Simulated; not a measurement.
# GeTiPt, a composed functional: a self-consistent calculation at fixed positions

Program: an electronic-structure code (development build), plane waves with its own PAW datasets. The cell is a known structure type with other elements put in, then strained and with its atoms displaced. It was generated, and needn't be a real material.

## Input

Lengths are in Å, energies in eV and positions fractional. Keys for the starting density, mixing and convergence are left out.

```yaml
crystal:
  lattice:
    - [0.018575, 2.988854, 2.855206]
    - [3.034787, 0.007698, 2.866084]
    - [3.011963, 2.976909, 0.030521]
  atoms:
    - { symbol: Ge, position: [0.504455, 0.482239, 0.505822] }
    - { symbol: Ti, position: [0.975894, 0.02335, 0.008033] }
    - { symbol: Pt, position: [0.250115, 0.25503, 0.285416] }
kpoints:
  mp_grid: { grid: [5, 5, 5], shift: [0.0, 0.0, 0.0] }
magnetization:
  spin_polarized: false
scf:
  occupations: { method: fermi_dirac }
  lower_state_search: "off"
hamiltonian:
  pseudopotentials: { kind: paw }
  xc: { exchange: { slater: 0.39, pbe: 0.61 }, correlation: pbe }
basis:
  ecutwfc: 420
```

## Result

- Free energy: -19103.0569 eV per cell, -6367.6856 eV per atom (its zero depends on the PAW datasets)
- Energy extrapolated to zero smearing: -19103.0562 eV per cell
- Valence electrons: 44
- k-points at the start of the run: 63
- Spin: not polarised

Electrons near each atom are the smooth valence density's integral over a sphere (radii in Å: Ge 1.40, Ti 1.40, Pt 1.40). The spheres may overlap, only waves up to 11 Å⁻¹ are summed, and the values aren't ionic charges.

| Atom | Electrons |
|---|---|
| Ge 1 | 13.31 |
| Ti 2 | 11.12 |
| Pt 3 | 17.44 |

Long-wave Fourier components of the smooth valence density, as the integral over the cell of the density times exp(-iG·r), in electrons:

| h k l | d, Å | Re | Im |
|---|---|---|---|
| 1 1 1 | 3.421 | 0.73 | 10.9 |
| 0 1 0 | 3.409 | -2.76 | -14.4 |
| 1 0 0 | 3.392 | -2.47 | -10.5 |
| 0 0 1 | 3.373 | -5.03 | -11.7 |
| 0 1 1 | 3.014 | 6.28 | 2.04 |
| 1 0 1 | 2.979 | 6.29 | 2.51 |
| 1 1 0 | 2.845 | 5.98 | 1.15 |
| 1 -1 0 | 2.120 | 19.4 | 0.67 |
| 1 1 2 | 2.117 | 18.9 | -3.62 |
| 1 2 1 | 2.084 | 18.9 | -1.70 |
| 2 1 1 | 2.064 | 18.8 | -1.02 |
| 1 0 -1 | 2.054 | 18.7 | 2.50 |
| 0 1 -1 | 2.051 | 18.7 | 1.87 |
| 1 2 2 | 1.813 | -5.09 | -6.31 |

This state isn't known to be the ground state.
